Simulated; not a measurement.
# La2CuBr3, r2SCAN +U with spin-orbit coupling: a self-consistent calculation at fixed positions

Program: an electronic-structure code (development build), plane waves with its own PAW datasets. The cell is a known structure type with other elements put in, then strained and with its atoms displaced. It was generated, and needn't be a real material.

## Input

Lengths are in Å, energies in eV and positions fractional. Keys for the starting density, mixing and convergence are left out.

```yaml
crystal:
  lattice:
    - [4.52749, 0.012222, 0.009517]
    - [-2.25316, 3.922968, 0.001478]
    - [-2.238418, 1.320076, 10.402155]
  atoms:
    - { symbol: La, position: [0.744618, 0.228116, 0.222193] }
    - { symbol: La, position: [0.226432, 0.748826, 0.756564] }
    - { symbol: Cu, position: [0.507379, 0.521119, 0.513657], spin: 1, spin_axis: [0.99999, 0.0027, 0.0021] }
    - { symbol: Br, position: [0.023483, 0.024225, 0.008153] }
    - { symbol: Br, position: [0.503972, 0.595516, 0.329776] }
    - { symbol: Br, position: [0.574524, 0.419788, 0.698962] }
kpoints:
  mp_grid: { grid: [5, 5, 2], shift: [0.0, 0.0, 0.5] }
magnetization:
  noncollinear: true
  spin_orbit: true
scf:
  occupations: { method: cold, width: 0.2156 }
hamiltonian:
  pseudopotentials: { kind: paw_fr }
  xc: r2scan
  hubbard:
    projectors: all-electron-ortho-atomic
    sites: [{ species: Cu, l: d, u_eff: 5.73 }]
basis:
  ecutwfc: 500
```

## Result

- Free energy: -27499.2716 eV per cell, -4583.2119 eV per atom (its zero depends on the PAW datasets)
- Energy extrapolated to zero smearing: -27499.2748 eV per cell
- Valence electrons: 62
- k-points at the start of the run: 50
- Spin: spinor wavefunctions
- Total spin moment of the cell: about (-0.8, 0.0, 0.0) μB

Electrons near each atom are the smooth valence density's integral over a sphere (radii in Å: La 1.40, Cu 1.40, Br 1.40). The spheres may overlap, only waves up to 11 Å⁻¹ are summed, and the values aren't ionic charges. The spin moments are the program's own, under a smooth weight round each atom that overlaps its neighbours', so an atom can show some of a neighbour's spin and they needn't add up to the total.

| Atom | Electrons | Spin moment (x, y, z), μB |
|---|---|---|
| La 1 | 8.29 | -0.14, 0.00, 0.00 |
| La 2 | 8.40 | -0.06, 0.00, 0.00 |
| Cu 3 | 19.54 | -0.01, 0.00, 0.00 |
| Br 4 | 6.06 | -0.01, 0.00, 0.00 |
| Br 5 | 6.87 | -0.03, 0.00, 0.00 |
| Br 6 | 6.98 | -0.01, 0.00, 0.00 |

Eigenvalues of the Hubbard occupation matrices (spin and orbital together):

- Cu 3 3d: 0.94 0.95 0.99 0.99 0.99 0.99 1.00 1.00 1.00 1.00

Long-wave Fourier components of the smooth valence density, as its integral over the cell times exp(-iG·r), in electrons:

| h k l | d, Å | Re | Im |
|---|---|---|---|
| 0 0 1 | 10.405 | -15.1 | 1.88 |
| 0 0 2 | 5.202 | 0.84 | -4.20 |
| 1 0 0 | 3.904 | -18.9 | 2.09 |
| 0 1 0 | 3.897 | -17.8 | 1.93 |
| 1 -1 -1 | 3.882 | -21.7 | -1.51 |
| 0 1 1 | 3.813 | 15.2 | -6.79 |
| 1 0 -1 | 3.808 | 13.6 | -0.78 |
| 1 -1 0 | 3.798 | 14.5 | 0.04 |
| 1 0 1 | 3.519 | 30.2 | -1.59 |
| 0 1 -1 | 3.505 | 28.1 | -1.08 |
| 1 -1 -2 | 3.496 | 28.2 | 3.28 |
| 0 0 3 | 3.468 | -8.05 | 0.97 |
| 0 1 2 | 3.330 | -12.4 | 2.83 |
| 1 0 -2 | 3.319 | -10.7 | -2.17 |

This state isn't known to be the ground state.
